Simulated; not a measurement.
# N2Sr2I2, PBE: a self-consistent calculation at fixed positions

Program: an electronic-structure code (development build), plane waves with its own PAW datasets. The cell is a known structure type with other elements put in, then strained and with its atoms displaced. It was generated, and needn't be a real material.

## Input

Lengths are in Å, energies in eV and positions fractional. Keys for the starting density, mixing and convergence are left out.

```yaml
crystal:
  lattice:
    - [4.346125, 0.000666, -0.013378]
    - [0.000594, 3.821561, 0.113359]
    - [-0.030398, 0.288799, 9.817721]
  atoms:
    - { symbol: "N", position: [0.987435, 0.94957, 0.965425] }
    - { symbol: "N", position: [0.491326, 0.521189, 0.014914] }
    - { symbol: Sr, position: [0.982666, 0.474983, 0.080775] }
    - { symbol: Sr, position: [0.496782, 0.999747, 0.901331] }
    - { symbol: I, position: [0.993045, 0.003538, 0.346572] }
    - { symbol: I, position: [0.56008, 0.550858, 0.681747] }
kpoints:
  mp_grid: { grid: [4, 5, 2], shift: [0.0, 0.0, 0.0] }
magnetization:
  spin_polarized: false
scf:
  occupations: { method: cold, width: 0.1642 }
  lower_state_search: "off"
hamiltonian:
  pseudopotentials: { kind: paw }
  xc: pbe
basis:
  ecutwfc: 420
```

## Result

- Free energy: -22878.4390 eV per cell, -3813.0732 eV per atom (its zero depends on the PAW datasets)
- Energy extrapolated to zero smearing: -22878.4468 eV per cell
- Valence electrons: 64
- k-points at the start of the run: 22
- Spin: not polarised

Electrons near each atom are the smooth valence density's integral over a sphere (radii in Å: N 1.02, Sr 1.40, I 1.40). The spheres may overlap, only waves up to 11 Å⁻¹ are summed, and the values aren't ionic charges.

| Atom | Electrons |
|---|---|
| N 1 | 4.71 |
| N 2 | 4.70 |
| Sr 3 | 8.61 |
| Sr 4 | 8.70 |
| I 5 | 15.00 |
| I 6 | 15.09 |

Long-wave Fourier components of the smooth valence density, as its integral over the cell times exp(-iG·r), in electrons:

| h k l | d, Å | Re | Im |
|---|---|---|---|
| 0 0 1 | 9.805 | 9.13 | 2.88 |
| 0 0 2 | 4.902 | 0.74 | 4.23 |
| 1 0 0 | 4.346 | 0.84 | 6.03 |
| 1 0 -1 | 3.982 | 1.40 | 24.3 |
| 1 0 1 | 3.964 | -5.37 | -27.5 |
| 0 1 0 | 3.817 | 0.53 | 4.41 |
| 0 1 1 | 3.630 | -6.80 | -12.9 |
| 0 1 -1 | 3.488 | 1.62 | 11.8 |
| 0 0 3 | 3.268 | 26.1 | -4.71 |
| 1 0 -2 | 3.262 | 0.61 | -13.0 |
| 1 0 2 | 3.242 | 6.50 | 8.00 |
| 0 1 2 | 3.102 | 3.10 | 27.0 |
| 0 1 -2 | 2.929 | -0.15 | -27.4 |
| 1 1 0 | 2.869 | 14.8 | -6.27 |

This state isn't known to be the ground state.
